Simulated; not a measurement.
# Cl2N2Lu2, r2SCAN with spin-orbit coupling: a self-consistent calculation at fixed positions

Program: an electronic-structure code (development build), plane waves with its own PAW datasets. The cell is a known structure type with other elements put in, then strained and with its atoms displaced. It was generated, and needn't be a real material.

## Input

Lengths are in Å, energies in eV and positions fractional. Keys for the starting density, mixing and convergence are left out.

```yaml
crystal:
  lattice:
    - [1.849257, 3.150522, 0.011935]
    - [-1.856537, 3.154725, 0.027851]
    - [-0.03831, -2.042956, 9.421254]
  atoms:
    - { symbol: Cl, position: [0.374758, 0.381836, 0.164193] }
    - { symbol: Cl, position: [0.594623, 0.626767, 0.839049] }
    - { symbol: "N", position: [0.207073, 0.202491, 0.599233] }
    - { symbol: "N", position: [0.814688, 0.797265, 0.396378] }
    - { symbol: Lu, position: [0.122645, 0.113847, 0.360733] }
    - { symbol: Lu, position: [0.890087, 0.865401, 0.644525] }
kpoints:
  mp_grid: { grid: [6, 6, 2], shift: [0.5, 0.5, 0.0] }
magnetization:
  noncollinear: true
  spin_orbit: true
scf:
  occupations: { method: fermi_dirac }
hamiltonian:
  pseudopotentials: { kind: paw_fr }
  xc: r2scan
total_charge: -1
basis:
  ecutwfc: 500
```

## Result

- Free energy: -32374.4089 eV per cell, -5395.7348 eV per atom (its zero depends on the PAW datasets)
- Energy extrapolated to zero smearing: -32374.3442 eV per cell
- Valence electrons: 75
- k-points at the start of the run: 36
- Spin: spinor wavefunctions, with every site's spin moment under 0.01 μB

Electrons near each atom are the smooth valence density's integral over a sphere (radii in Å: Cl 1.28, N 1.02, Lu 1.40). The spheres may overlap, only waves up to 11 Å⁻¹ are summed, and the values aren't ionic charges.

| Atom | Electrons |
|---|---|
| Cl 1 | 6.32 |
| Cl 2 | 6.33 |
| N 3 | 5.02 |
| N 4 | 5.01 |
| Lu 5 | 23.40 |
| Lu 6 | 23.32 |

Long-wave Fourier components of the smooth valence density, as its integral over the cell times exp(-iG·r), in electrons:

| h k l | d, Å | Re | Im |
|---|---|---|---|
| 0 0 1 | 9.434 | -30.9 | 0.30 |
| 0 0 2 | 4.717 | -11.0 | 0.44 |
| 0 1 0 | 3.183 | 21.9 | 1.78 |
| 1 0 0 | 3.171 | 23.0 | -1.82 |
| 0 0 3 | 3.145 | 26.6 | -1.24 |
| 1 1 -1 | 3.129 | 22.3 | 0.44 |
| 1 0 -1 | 3.114 | -3.25 | 0.59 |
| 0 1 -1 | 3.110 | -0.77 | 0.35 |
| 1 1 0 | 3.085 | -3.01 | 0.51 |
| 0 1 1 | 2.929 | -38.1 | -1.36 |
| 1 0 1 | 2.908 | -37.7 | 1.23 |
| 1 1 -2 | 2.866 | -37.0 | -2.70 |
| 1 0 -2 | 2.781 | -14.2 | 0.23 |
| 1 1 1 | 2.769 | -14.4 | -0.25 |

A later search on this cell and these settings reached a state 5.4 meV per atom lower, so the state above isn't the ground state.
